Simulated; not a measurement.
# Ba4H4Zn2, r2SCAN: a self-consistent calculation at fixed positions

Program: an electronic-structure code (development build), plane waves with its own PAW datasets. The cell is a known structure type with other elements put in, then strained and with its atoms displaced. It was generated, and needn't be a real material.

## Input

Lengths are in Å, energies in eV and positions fractional. Keys for the starting density, mixing and convergence are left out.

```yaml
crystal:
  lattice:
    - [0.024544, 0.140696, 5.997478]
    - [5.979436, -3.065252, 2.949905]
    - [6.008157, 3.169017, -2.899628]
  atoms:
    - { symbol: Ba, position: [0.318022, 0.05012, 0.676051] }
    - { symbol: Ba, position: [0.703392, 0.946019, 0.346993] }
    - { symbol: Ba, position: [0.210611, 0.651729, 0.06752] }
    - { symbol: Ba, position: [0.807276, 0.334572, 0.940057] }
    - { symbol: H, position: [0.30499, 0.810366, 0.409535] }
    - { symbol: H, position: [0.691653, 0.190884, 0.591685] }
    - { symbol: H, position: [0.199143, 0.402717, 0.815417] }
    - { symbol: H, position: [0.819058, 0.583436, 0.190865] }
    - { symbol: Zn, position: [0.24733, 0.506125, 0.501867] }
    - { symbol: Zn, position: [0.753098, 0.494851, 0.503008] }
kpoints:
  mp_grid: { grid: [4, 3, 3], shift: [0.5, 0.0, 0.0] }
magnetization:
  spin_polarized: false
scf:
  occupations: { method: cold, width: 0.2416 }
  lower_state_search: "off"
hamiltonian:
  pseudopotentials: { kind: paw }
  xc: r2scan
basis:
  ecutwfc: 500
```

## Result

- Free energy: -30571.3521 eV per cell, -3057.1352 eV per atom (its zero depends on the PAW datasets)
- Energy extrapolated to zero smearing: -30571.3509 eV per cell
- Valence electrons: 68
- k-points at the start of the run: 18
- Spin: not polarised

Electrons near each atom are the smooth valence density's integral over a sphere (radii in Å: Ba 1.40, H 0.66, Zn 1.40). The spheres may overlap, only waves up to 11 Å⁻¹ are summed, and the values aren't ionic charges.

| Atom | Electrons |
|---|---|
| Ba 1 | 7.41 |
| Ba 2 | 7.41 |
| Ba 3 | 7.41 |
| Ba 4 | 7.42 |
| H 5 | 0.57 |
| H 6 | 0.57 |
| H 7 | 0.57 |
| H 8 | 0.56 |
| Zn 9 | 11.25 |
| Zn 10 | 11.25 |

Long-wave Fourier components of the smooth valence density, as its integral over the cell times exp(-iG·r), in electrons:

| h k l | d, Å | Re | Im |
|---|---|---|---|
| 0 1 1 | 5.993 | 16.9 | -0.26 |
| 0 0 1 | 5.664 | -16.6 | 0.53 |
| 0 1 0 | 5.586 | -16.7 | -0.17 |
| 1 1 0 | 5.377 | 0.29 | 0.38 |
| 1 0 -1 | 5.343 | 0.17 | -0.25 |
| 1 0 0 | 4.469 | -0.20 | 0.05 |
| 1 1 -1 | 4.266 | -1.03 | -0.03 |
| 1 1 1 | 3.613 | 13.6 | -1.41 |
| 1 -1 -1 | 3.553 | -12.3 | 0.62 |
| 1 0 -2 | 3.485 | 13.3 | 0.60 |
| 1 2 0 | 3.466 | -13.6 | 0.12 |
| 0 1 2 | 3.410 | -21.8 | 1.42 |
| 0 2 1 | 3.359 | -22.4 | -0.14 |
| 1 2 1 | 3.336 | 0.84 | -0.88 |

This state isn't known to be the ground state.
